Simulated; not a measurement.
# Sb2Ca2Ti2O, PBE with spin-orbit coupling: a self-consistent calculation at fixed positions

Program: an electronic-structure code (development build), plane waves with its own PAW datasets. The cell is a known structure type with other elements put in, then strained and with its atoms displaced. It was generated, and needn't be a real material.

## Input

Lengths are in Å, energies in eV and positions fractional. Keys for the starting density, mixing and convergence are left out.

```yaml
crystal:
  lattice:
    - [-0.051601, 4.280209, -0.025748]
    - [4.327637, -0.051601, -0.049527]
    - [2.236758, 2.165637, -8.752057]
  atoms:
    - { symbol: Sb, position: [0.15435, 0.146948, 0.75875] }
    - { symbol: Sb, position: [0.900693, 0.890717, 0.23039] }
    - { symbol: Ca, position: [0.332701, 0.289536, 0.355376] }
    - { symbol: Ca, position: [0.676482, 0.662834, 0.658363] }
    - { symbol: Ti, position: [0.496635, 0.000247, 0.003563], spin: 1, spin_axis: [0.19259, 0.6014, -0.77539] }
    - { symbol: Ti, position: [0.995313, 0.500718, 0.979175], spin: 1, spin_axis: [-0.24509, 0.26496, 0.93259] }
    - { symbol: O, position: [0.476062, 0.495007, 0.001598] }
kpoints:
  mp_grid: { grid: [4, 4, 2], shift: [0.5, 0.0, 0.0] }
magnetization:
  noncollinear: true
  spin_orbit: true
scf:
  occupations: { method: fermi_dirac }
hamiltonian:
  pseudopotentials: { kind: paw_fr }
  xc: pbe
basis:
  ecutwfc: 420
```

## Result

- Free energy: -22180.4530 eV per cell, -3168.6361 eV per atom (its zero depends on the PAW datasets)
- Energy extrapolated to zero smearing: -22180.3383 eV per cell
- Valence electrons: 80
- k-points at the start of the run: 32
- Spin: spinor wavefunctions
- Total spin moment of the cell: about (0.0, -0.1, 0.0) μB

Electrons near each atom are the smooth valence density's integral over a sphere (radii in Å: Sb 1.40, Ca 1.40, Ti 1.40, O 0.95). The spheres may overlap, only waves up to 11 Å⁻¹ are summed, and the values aren't ionic charges. The spin moments are the program's own, under a smooth weight round each atom that overlaps its neighbours', so an atom can show some of a neighbour's spin and they needn't add up to the total.

| Atom | Electrons | Spin moment (x, y, z), μB |
|---|---|---|
| Sb 1 | 13.29 | 0.00, 0.00, 0.00 |
| Sb 2 | 13.25 | 0.00, 0.00, 0.00 |
| Ca 3 | 8.40 | 0.00, 0.00, 0.00 |
| Ca 4 | 8.45 | 0.00, 0.00, 0.00 |
| Ti 5 | 10.86 | 0.00, -0.03, -0.01 |
| Ti 6 | 10.88 | -0.01, 0.00, 0.02 |
| O 7 | 5.64 | 0.00, 0.00, 0.00 |

Long-wave Fourier components of the smooth valence density, as its integral over the cell times exp(-iG·r), in electrons:

| h k l | d, Å | Re | Im |
|---|---|---|---|
| 0 0 1 | 8.712 | 20.0 | 1.69 |
| 0 0 2 | 4.356 | -3.97 | 0.73 |
| 0 1 1 | 4.221 | 5.08 | -3.78 |
| 0 1 0 | 4.176 | 4.92 | -2.81 |
| 1 0 1 | 4.168 | 5.80 | -1.25 |
| 1 0 0 | 4.144 | 3.73 | -3.17 |
| 0 1 2 | 3.508 | -3.14 | -1.18 |
| 1 0 2 | 3.466 | -3.96 | 1.69 |
| 0 1 -1 | 3.432 | -5.64 | 5.38 |
| 1 0 -1 | 3.425 | -5.02 | 0.86 |
| 1 -1 0 | 3.080 | 19.0 | -2.88 |
| 1 1 1 | 3.006 | 18.2 | -4.01 |
| 1 -1 -1 | 2.910 | -13.6 | 1.51 |
| 0 0 3 | 2.904 | 24.0 | 0.31 |

This state isn't known to be the ground state.
